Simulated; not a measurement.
# Br8Ta2, PBE with spin-orbit coupling: a self-consistent calculation at fixed positions

Program: an electronic-structure code (development build), plane waves with its own PAW datasets. The cell is a known structure type with other elements put in, at an estimated volume. It was generated, and needn't be a real material.

## Input

Lengths are in Å, energies in eV and positions fractional. Keys for the starting density, mixing and convergence are left out.

```yaml
crystal:
  lattice:
    - [0.0, 7.052513, 0.0]
    - [6.192679, -3.526257, 0.0]
    - [-0.571519, 3.526257, -6.346866]
  atoms:
    - { symbol: Br, position: [0.1871, 0.2105, 0.8363] }
    - { symbol: Br, position: [0.8129, 0.7895, 0.1637] }
    - { symbol: Br, position: [0.2871, 0.7597, 0.1855] }
    - { symbol: Br, position: [0.7129, 0.2403, 0.8145] }
    - { symbol: Br, position: [0.2792, 0.7443, 0.6983] }
    - { symbol: Br, position: [0.2332, 0.2557, 0.3017] }
    - { symbol: Br, position: [0.7208, 0.2557, 0.3017] }
    - { symbol: Br, position: [0.7668, 0.7443, 0.6983] }
    - { symbol: Ta, position: [0.27974, 0.0, 0.0] }
    - { symbol: Ta, position: [0.72026, 0.0, 0.0] }
kpoints:
  mp_grid: { grid: [3, 3, 3], shift: [0.0, 0.0, 0.5] }
magnetization:
  noncollinear: true
  spin_orbit: true
scf:
  occupations: { method: fermi_dirac }
hamiltonian:
  pseudopotentials: { kind: paw_fr }
  xc: pbe
basis:
  ecutwfc: 420
```

## Result

- Free energy: -42186.3762 eV per cell, -4218.6376 eV per atom (its zero depends on the PAW datasets)
- Energy extrapolated to zero smearing: -42186.3717 eV per cell
- Valence electrons: 82
- k-points at the start of the run: 10
- Spin: spinor wavefunctions, with every site's spin moment under 0.01 μB

Electrons near each atom are the smooth valence density's integral over a sphere (radii in Å: Br 1.40, Ta 1.40). The spheres may overlap, only waves up to 11 Å⁻¹ are summed, and the values aren't ionic charges.

| Atom | Electrons |
|---|---|
| Br 1 | 6.17 |
| Br 2 | 6.17 |
| Br 3 | 6.22 |
| Br 4 | 6.22 |
| Br 5 | 6.18 |
| Br 6 | 6.18 |
| Br 7 | 6.18 |
| Br 8 | 6.18 |
| Ta 9 | 11.34 |
| Ta 10 | 11.34 |

Long-wave Fourier components of the smooth valence density, as its integral over the cell times exp(-iG·r), in electrons:

| h k l | d, Å | Re | Im |
|---|---|---|---|
| 0 0 1 | 6.347 | 24.7 | 0.00 |
| 0 1 0 | 6.168 | 24.1 | 0.00 |
| 1 0 0 | 5.613 | -3.02 | 0.00 |
| 1 -1 1 | 5.613 | -3.02 | 0.00 |
| 1 0 1 | 5.421 | -3.51 | 0.00 |
| 1 -1 0 | 5.421 | -3.51 | 0.00 |
| 0 1 -1 | 4.636 | 21.9 | 0.00 |
| 0 1 1 | 4.237 | 17.5 | 0.00 |
| 1 0 -1 | 3.556 | -1.16 | 0.00 |
| 1 -1 2 | 3.556 | -1.16 | 0.00 |
| 2 -1 1 | 3.526 | -14.0 | 0.00 |
| 1 1 0 | 3.492 | -1.85 | 0.00 |
| 1 -2 1 | 3.492 | -1.85 | 0.00 |
| 1 0 2 | 3.411 | -1.69 | 0.00 |

This state isn't known to be the ground state.
